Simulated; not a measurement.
# Pd5I2Al, PBE: a self-consistent calculation at fixed positions

Program: an electronic-structure code (development build), plane waves with its own PAW datasets. The cell is a slab in vacuum. It was generated, and needn't be a real material.

## Input

Lengths are in Å, energies in eV and positions fractional. Keys for the starting density, mixing and convergence are left out.

```yaml
crystal:
  lattice:
    - [4.076698, 0.0, 0.0]
    - [1.481943, -10.028788, 0.0]
    - [0.0, 0.0, 12.785516]
  atoms:
    - { symbol: Pd, position: [0.972287, 0.034884, 0.092479] }
    - { symbol: I, position: [0.130623, 0.684336, 0.142429] }
    - { symbol: I, position: [0.783082, 0.374511, 0.036519] }
    - { symbol: Pd, position: [0.559659, 0.858291, 0.128189] }
    - { symbol: Pd, position: [0.007941, 0.91336, 0.283056] }
    - { symbol: Pd, position: [0.422922, 0.197519, 0.059458] }
    - { symbol: Pd, position: [0.850617, 0.253252, 0.218474] }
    - { symbol: Al, position: [0.43599, 0.073802, 0.251455] }
kpoints:
  mp_grid: { grid: [5, 2, 1], shift: [0.5, 0.5, 0.0] }
magnetization:
  spin_polarized: false
scf:
  occupations: { method: fermi_dirac }
  lower_state_search: "off"
hamiltonian:
  pseudopotentials: { kind: paw }
  xc: pbe
basis:
  ecutwfc: 420
```

## Result

- Free energy: -50426.4814 eV per cell, -6303.3102 eV per atom (its zero depends on the PAW datasets)
- Energy extrapolated to zero smearing: -50426.4305 eV per cell
- Valence electrons: 127
- k-points at the start of the run: 5
- Spin: not polarised

Electrons near each atom are the smooth valence density's integral over a sphere (radii in Å: Pd 1.40, I 1.40, Al 1.40). The spheres may overlap, only waves up to 11 Å⁻¹ are summed, and the values aren't ionic charges.

| Atom | Electrons |
|---|---|
| Pd 1 | 17.24 |
| I 2 | 15.07 |
| I 3 | 15.13 |
| Pd 4 | 17.25 |
| Pd 5 | 17.14 |
| Pd 6 | 17.31 |
| Pd 7 | 17.17 |
| Al 8 | 1.95 |

Long-wave Fourier components of the smooth valence density, as its integral over the cell times exp(-iG·r), in electrons:

| h k l | d, Å | Re | Im |
|---|---|---|---|
| 0 0 1 | 12.786 | 69.2 | -82.2 |
| 0 1 0 | 10.029 | 32.2 | -12.8 |
| 0 1 1 | 7.891 | 9.71 | -42.8 |
| 0 1 -1 | 7.891 | 7.25 | 11.4 |
| 0 0 2 | 6.393 | -4.17 | -63.0 |
| 0 1 2 | 5.391 | -14.0 | -28.4 |
| 0 1 -2 | 5.391 | -9.79 | -4.93 |
| 0 2 0 | 5.014 | -18.0 | 15.5 |
| 0 2 1 | 4.668 | -0.71 | 13.7 |
| 0 2 -1 | 4.668 | -23.3 | -12.4 |
| 0 0 3 | 4.262 | -8.44 | -25.4 |
| 1 0 0 | 4.033 | 20.6 | 14.3 |
| 1 1 0 | 3.947 | 25.4 | 1.33 |
| 0 2 2 | 3.946 | -0.71 | 7.92 |

This state isn't known to be the ground state.
